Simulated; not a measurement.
# Sr8S7C, r2SCAN: a self-consistent calculation at fixed positions

Program: an electronic-structure code (development build), plane waves with its own PAW datasets. The cell is a crystal's, with a point defect. It was generated, and needn't be a real material.

## Input

Lengths are in Å, energies in eV and positions fractional. Keys for the starting density, mixing and convergence are left out.

```yaml
crystal:
  lattice:
    - [0.0, 6.0363898, 6.0363898]
    - [6.0363898, 0.0, 6.0363898]
    - [6.0363898, 6.0363898, 0.0]
  atoms:
    - { symbol: Sr, position: [0.0, 0.0, 0.0] }
    - { symbol: Sr, position: [0.01047953, 0.01047953, 0.48952047] }
    - { symbol: Sr, position: [0.01047953, 0.48952047, 0.01047953] }
    - { symbol: Sr, position: [0.01047953, 0.48952047, 0.48952047] }
    - { symbol: Sr, position: [0.48952047, 0.01047953, 0.01047953] }
    - { symbol: Sr, position: [0.48952047, 0.01047953, 0.48952047] }
    - { symbol: Sr, position: [0.48952047, 0.48952047, 0.01047953] }
    - { symbol: Sr, position: [0.5, 0.5, 0.5] }
    - { symbol: S, position: [0.25, 0.25, 0.25] }
    - { symbol: S, position: [0.25, 0.25, 0.75] }
    - { symbol: S, position: [0.25, 0.75, 0.25] }
    - { symbol: S, position: [0.25, 0.75, 0.75] }
    - { symbol: S, position: [0.75, 0.25, 0.25] }
    - { symbol: S, position: [0.75, 0.25, 0.75] }
    - { symbol: S, position: [0.75, 0.75, 0.25] }
    - { symbol: C, position: [0.75, 0.75, 0.75], spin: 2.0 }
kpoints:
  mp_grid: { grid: [3, 3, 3], shift: [0.0, 0.0, 0.0] }
magnetization:
  spin_polarized: true
scf:
  occupations: { method: gaussian, width: 0.0466 }
hamiltonian:
  pseudopotentials: { kind: paw }
  xc: r2scan
basis:
  ecutwfc: 500
```

## Result

- Free energy: -35064.4061 eV per cell, -2191.5254 eV per atom (its zero depends on the PAW datasets)
- Energy extrapolated to zero smearing: -35064.4061 eV per cell
- Valence electrons: 126
- k-points at the start of the run: 14 (the crystal's symmetry wasn't imposed)
- Spin: collinear
- Total spin moment of the cell: about 2.0 μB

Electrons near each atom are the smooth valence density's integral over a sphere (radii in Å: Sr 1.40, S 1.32, C 1.06). The spheres may overlap, only waves up to 11 Å⁻¹ are summed, and the values aren't ionic charges. The spin moments are the program's own, from other spheres that don't overlap.

| Atom | Electrons | Spin moment, μB |
|---|---|---|
| Sr 1 | 8.02 | 0.00 |
| Sr 2 | 8.02 | 0.02 |
| Sr 3 | 8.02 | 0.02 |
| Sr 4 | 8.03 | 0.00 |
| Sr 5 | 8.03 | 0.00 |
| Sr 6 | 8.02 | 0.02 |
| Sr 7 | 8.02 | 0.02 |
| Sr 8 | 8.02 | 0.00 |
| S 9 | 5.49 | 0.01 |
| S 10 | 5.38 | 0.01 |
| S 11 | 5.38 | 0.01 |
| S 12 | 5.39 | 0.01 |
| S 13 | 5.39 | 0.01 |
| S 14 | 5.38 | 0.01 |
| S 15 | 5.38 | 0.01 |
| C 16 | 3.21 | 1.48 |

Long-wave Fourier components of the smooth valence density, as its integral over the cell times exp(-iG·r), in electrons:

| h k l | d, Å | Re | Im |
|---|---|---|---|
| 0 1 0 | 6.970 | 0.00 | -4.68 |
| 1 0 0 | 6.970 | 0.00 | -4.68 |
| 1 1 1 | 6.970 | 0.00 | 4.68 |
| 0 0 1 | 6.970 | 0.00 | -4.68 |
| 0 1 1 | 6.036 | 1.44 | 0.00 |
| 1 0 1 | 6.036 | 1.23 | 0.00 |
| 1 1 0 | 6.036 | 1.23 | 0.00 |
| 0 1 -1 | 4.268 | -0.66 | 0.00 |
| 1 0 -1 | 4.268 | -0.81 | 0.00 |
| 1 1 2 | 4.268 | -0.81 | 0.00 |
| 1 2 1 | 4.268 | -0.81 | 0.00 |
| 1 -1 0 | 4.268 | -0.81 | 0.00 |
| 2 1 1 | 4.268 | -0.66 | 0.00 |
| 0 1 2 | 3.640 | 0.00 | 0.18 |

This state isn't known to be the ground state.
